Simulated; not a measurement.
# Zn2Bi4S8P, a composed functional: a self-consistent calculation at fixed positions

Program: an electronic-structure code (development build), plane waves with its own PAW datasets. The cell is a crystal's, with a point defect. It was generated, and needn't be a real material.

## Input

Lengths are in Å, energies in eV and positions fractional. Keys for the starting density, mixing and convergence are left out.

```yaml
crystal:
  lattice:
    - [0.063009, 4.355232, -0.04403]
    - [6.804918, -2.067661, 0.114375]
    - [-0.571975, 2.304116, -12.254511]
  atoms:
    - { symbol: Zn, position: [0.998993, 0.002862, 0.998957] }
    - { symbol: Zn, position: [0.001814, 0.504116, 0.504451] }
    - { symbol: Bi, position: [0.226644, 0.084492, 0.631891] }
    - { symbol: Bi, position: [0.780164, 0.917905, 0.365522] }
    - { symbol: Bi, position: [0.363576, 0.568792, 0.859511] }
    - { symbol: Bi, position: [0.66563, 0.429152, 0.137918] }
    - { symbol: S, position: [0.669023, 0.292195, 0.933458] }
    - { symbol: S, position: [0.308382, 0.688376, 0.061443] }
    - { symbol: S, position: [0.977592, 0.822051, 0.834454] }
    - { symbol: S, position: [0.008512, 0.17801, 0.169746] }
    - { symbol: S, position: [0.632396, 0.820831, 0.568415] }
    - { symbol: S, position: [0.398936, 0.18261, 0.425668] }
    - { symbol: S, position: [0.852179, 0.366046, 0.680028] }
    - { symbol: S, position: [0.165218, 0.637441, 0.323567] }
    - { symbol: P, position: [0.312883, 0.951918, 0.181375] }
kpoints:
  mp_grid: { grid: [5, 3, 2], shift: [0.5, 0.0, 0.0] }
magnetization:
  spin_polarized: false
scf:
  occupations: { method: fermi_dirac, width: 0.0202 }
  lower_state_search: "off"
hamiltonian:
  pseudopotentials: { kind: paw }
  xc:
    exchange: { pbe: { weight: 1.0, kappa: 0.475, mu: 0.2311 } }
    correlation: lyp
total_charge: 2
basis:
  ecutwfc: 420
```

## Result

- Free energy: -64130.4903 eV per cell, -4275.3660 eV per atom (its zero depends on the PAW datasets)
- Energy extrapolated to zero smearing: -64130.4872 eV per cell
- Valence electrons: 135
- k-points at the start of the run: 16
- Spin: not polarised

Electrons near each atom are the smooth valence density's integral over a sphere (radii in Å: Zn 1.40, Bi 1.40, S 1.32, P 1.39). The spheres may overlap, only waves up to 11 Å⁻¹ are summed, and the values aren't ionic charges.

| Atom | Electrons |
|---|---|
| Zn 1 | 11.07 |
| Zn 2 | 10.88 |
| Bi 3 | 12.53 |
| Bi 4 | 12.61 |
| Bi 5 | 12.55 |
| Bi 6 | 12.58 |
| S 7 | 5.13 |
| S 8 | 5.31 |
| S 9 | 5.17 |
| S 10 | 5.27 |
| S 11 | 5.16 |
| S 12 | 5.16 |
| S 13 | 5.12 |
| S 14 | 5.14 |
| P 15 | 4.20 |

Long-wave Fourier components of the smooth valence density, as its integral over the cell times exp(-iG·r), in electrons:

| h k l | d, Å | Re | Im |
|---|---|---|---|
| 0 0 1 | 12.221 | 1.92 | -3.79 |
| 0 1 0 | 6.821 | 1.55 | 0.75 |
| 0 1 -1 | 6.123 | -8.34 | 3.61 |
| 0 0 2 | 6.111 | 13.9 | -2.55 |
| 0 1 1 | 5.802 | -6.23 | -3.92 |
| 0 1 -2 | 4.702 | 20.8 | 0.74 |
| 0 1 2 | 4.415 | -17.0 | -1.41 |
| 1 0 1 | 4.126 | 7.58 | -0.20 |
| 1 0 0 | 4.125 | 12.8 | -1.02 |
| 1 -1 1 | 4.079 | 10.3 | 2.18 |
| 0 0 3 | 4.074 | -2.77 | 1.97 |
| 1 -1 0 | 4.027 | 7.83 | -2.36 |
| 1 -1 2 | 3.729 | -21.6 | 4.14 |
| 1 0 2 | 3.725 | 7.34 | -0.31 |

This state isn't known to be the ground state.
